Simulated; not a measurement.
# CuO6TeBa2, PBE: a self-consistent calculation at fixed positions

Program: an electronic-structure code (development build), plane waves with its own PAW datasets. The cell is strained, with displaced atoms. It was generated, and needn't be a real material.

## Input

Lengths are in Å, energies in eV and positions fractional. Keys for the starting density, mixing and convergence are left out.

```yaml
crystal:
  lattice:
    - [-0.02624, 5.851484, -0.052135]
    - [5.443377, -0.02624, 0.054468]
    - [2.666465, 2.952922, -4.365967]
  atoms:
    - { symbol: Cu, position: [0.033696, 0.041372, 0.97987] }
    - { symbol: O, position: [0.251834, 0.277315, 0.996408] }
    - { symbol: O, position: [0.263636, 0.76899, 0.015747] }
    - { symbol: O, position: [0.752589, 0.774994, 0.978985] }
    - { symbol: O, position: [0.732188, 0.237361, 0.0306] }
    - { symbol: Te, position: [0.523493, 0.518875, 0.951785] }
    - { symbol: O, position: [0.304201, 0.274218, 0.43195] }
    - { symbol: O, position: [0.707352, 0.727482, 0.577645] }
    - { symbol: Ba, position: [0.758818, 0.236635, 0.49476] }
    - { symbol: Ba, position: [0.255875, 0.727885, 0.505488] }
kpoints:
  mp_grid: { grid: [4, 4, 4], shift: [0.5, 0.5, 0.0] }
magnetization:
  spin_polarized: false
scf:
  occupations: { method: fermi_dirac }
  lower_state_search: "off"
hamiltonian:
  pseudopotentials: { kind: paw }
  xc: pbe
basis:
  ecutwfc: 420
```

## Result

- Free energy: -28908.8109 eV per cell, -2890.8811 eV per atom (its zero depends on the PAW datasets)
- Energy extrapolated to zero smearing: -28908.7544 eV per cell
- Valence electrons: 91
- k-points at the start of the run: 32
- Spin: not polarised

Electrons near each atom are the smooth valence density's integral over a sphere (radii in Å: Cu 1.40, O 0.95, Te 1.40, Ba 1.40). The spheres may overlap, only waves up to 11 Å⁻¹ are summed, and the values aren't ionic charges.

| Atom | Electrons |
|---|---|
| Cu 1 | 18.73 |
| O 2 | 5.80 |
| O 3 | 5.66 |
| O 4 | 5.64 |
| O 5 | 5.67 |
| Te 6 | 15.68 |
| O 7 | 5.61 |
| O 8 | 6.00 |
| Ba 9 | 7.42 |
| Ba 10 | 7.41 |

Long-wave Fourier components of the smooth valence density, as its integral over the cell times exp(-iG·r), in electrons:

| h k l | d, Å | Re | Im |
|---|---|---|---|
| 1 0 1 | 4.901 | 2.04 | -3.07 |
| 1 0 0 | 4.821 | 0.03 | -1.68 |
| 0 1 0 | 4.660 | 3.17 | -2.87 |
| 0 1 1 | 4.579 | 1.16 | -4.16 |
| 0 0 1 | 4.366 | 27.6 | 5.10 |
| 1 -1 0 | 4.003 | 26.9 | 3.00 |
| 1 1 1 | 3.967 | 25.8 | -6.93 |
| 1 -1 1 | 2.990 | 20.8 | 7.49 |
| 1 1 0 | 2.939 | 19.9 | -6.60 |
| 1 1 2 | 2.933 | 20.6 | -1.29 |
| 2 0 1 | 2.925 | 20.3 | -5.03 |
| 1 -1 -1 | 2.912 | 21.9 | -5.99 |
| 0 2 1 | 2.721 | 18.7 | -0.23 |
| 1 0 2 | 2.625 | 9.73 | -3.60 |

This state isn't known to be the ground state.
